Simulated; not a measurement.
# HgS2Bi, r2SCAN: a self-consistent calculation at fixed positions

Program: an electronic-structure code (development build), plane waves with its own PAW datasets. The system is an isolated atom, molecule or cluster in a periodic box.

## Input

Lengths are in Å, energies in eV and positions fractional. Keys for the starting density, mixing and convergence are left out.

```yaml
crystal:
  lattice:
    - [13.229354, 0.0, 0.0]
    - [0.0, 13.229354, 0.0]
    - [0.0, 0.0, 13.229354]
  atoms:
    - { symbol: Hg, position: [0.5, 0.5, 0.5] }
    - { symbol: S, position: [0.581357897, 0.5, 0.350404851] }
    - { symbol: S, position: [0.418642103, 0.5, 0.649595149] }
    - { symbol: Bi, position: [0.282969366, 0.35510582, 0.621276726] }
kpoints:
  mp_grid: { grid: [1, 1, 1], shift: [0.0, 0.0, 0.0] }
magnetization:
  spin_polarized: true
scf:
  occupations: { method: fermi_dirac }
hamiltonian:
  pseudopotentials: { kind: paw }
  xc: r2scan
basis:
  ecutwfc: 500
```

## Result

- Free energy: -28047.5956 eV per cell, -7011.8989 eV per atom (its zero depends on the PAW datasets)
- Energy extrapolated to zero smearing: -28047.5785 eV per cell
- Valence electrons: 47
- k-points at the start of the run: 1
- Spin: collinear
- Total spin moment of the cell: about 1.0 μB

Electrons near each atom are the smooth valence density's integral over a sphere (radii in Å: Hg 1.40, S 1.32, Bi 1.40). The spheres may overlap, only waves up to 11 Å⁻¹ are summed, and the values aren't ionic charges. The spin moments are the program's own, from other spheres that don't overlap.

| Atom | Electrons | Spin moment, μB |
|---|---|---|
| Hg 1 | 18.79 | -0.03 |
| S 2 | 5.14 | -0.42 |
| S 3 | 5.29 | -0.04 |
| Bi 4 | 12.67 | 0.50 |

Long-wave Fourier components of the smooth valence density, as its integral over the cell times exp(-iG·r), in electrons:

| h k l | d, Å | Re | Im |
|---|---|---|---|
| 0 0 1 | 13.229 | -36.5 | 9.78 |
| 0 1 0 | 13.229 | -39.9 | -11.2 |
| 1 0 0 | 13.229 | -32.6 | -13.9 |
| 0 1 1 | 9.355 | 38.9 | 2.00 |
| 0 1 -1 | 9.355 | 24.1 | 13.6 |
| 1 0 1 | 9.355 | 40.3 | 7.74 |
| 1 0 -1 | 9.355 | 12.9 | 11.6 |
| 1 1 0 | 9.355 | 19.8 | 10.5 |
| 1 -1 0 | 9.355 | 40.9 | 5.95 |
| 1 1 1 | 7.638 | -28.9 | -13.2 |
| 1 1 -1 | 7.638 | -6.41 | -1.48 |
| 1 -1 1 | 7.638 | -40.7 | 3.97 |
| 1 -1 -1 | 7.638 | -24.1 | -12.3 |
| 0 0 2 | 6.615 | 15.2 | -12.7 |

This state isn't known to be the ground state.
